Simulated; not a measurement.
# PBrBa2, r2SCAN: a self-consistent calculation at fixed positions

Program: an electronic-structure code (development build), plane waves with its own PAW datasets. The cell is a known structure type with other elements put in, then strained and with its atoms displaced. It was generated, and needn't be a real material.

## Input

Lengths are in Å, energies in eV and positions fractional. Keys for the starting density, mixing and convergence are left out.

```yaml
crystal:
  lattice:
    - [2.328906, 4.101614, -0.008178]
    - [-2.393461, 4.138885, 0.03282]
    - [-2.438959, 1.415305, 7.833046]
  atoms:
    - { symbol: P, position: [0.510362, 0.970159, 0.508203] }
    - { symbol: Br, position: [0.956453, 0.026765, 0.00662] }
    - { symbol: Ba, position: [0.216883, 0.534685, 0.72475] }
    - { symbol: Ba, position: [0.757314, 0.521948, 0.232224] }
kpoints:
  mp_grid: { grid: [5, 5, 3], shift: [0.5, 0.5, 0.0] }
magnetization:
  spin_polarized: false
scf:
  occupations: { method: cold, width: 0.0122 }
  lower_state_search: "off"
hamiltonian:
  pseudopotentials: { kind: paw }
  xc: r2scan
basis:
  ecutwfc: 500
```

## Result

- Free energy: -15487.6962 eV per cell, -3871.9241 eV per atom (its zero depends on the PAW datasets)
- Energy extrapolated to zero smearing: -15487.6962 eV per cell
- Valence electrons: 32
- k-points at the start of the run: 38
- Spin: not polarised

Electrons near each atom are the smooth valence density's integral over a sphere (radii in Å: P 1.39, Br 1.40, Ba 1.40). The spheres may overlap, only waves up to 11 Å⁻¹ are summed, and the values aren't ionic charges.

| Atom | Electrons |
|---|---|
| P 1 | 4.32 |
| Br 2 | 6.16 |
| Ba 3 | 7.36 |
| Ba 4 | 7.33 |

Long-wave Fourier components of the smooth valence density, as its integral over the cell times exp(-iG·r), in electrons:

| h k l | d, Å | Re | Im |
|---|---|---|---|
| 0 0 1 | 7.808 | 1.01 | -0.05 |
| 0 1 1 | 4.074 | 1.05 | -1.37 |
| 1 1 0 | 4.053 | 0.38 | 0.17 |
| 1 0 0 | 4.001 | 2.42 | 1.50 |
| 0 0 2 | 3.904 | -2.59 | -3.34 |
| 1 1 1 | 3.893 | -2.81 | 0.10 |
| 0 1 0 | 3.869 | -2.79 | 1.60 |
| 1 0 -1 | 3.858 | -2.98 | 1.81 |
| 0 1 2 | 3.401 | 14.2 | 0.08 |
| 1 1 -1 | 3.360 | 13.8 | -0.94 |
| 1 0 1 | 3.323 | 13.4 | 2.23 |
| 1 1 2 | 3.103 | 2.07 | 0.18 |
| 1 0 -2 | 3.090 | 0.33 | 1.16 |
| 0 1 -1 | 3.068 | 1.56 | -0.91 |

This state isn't known to be the ground state.
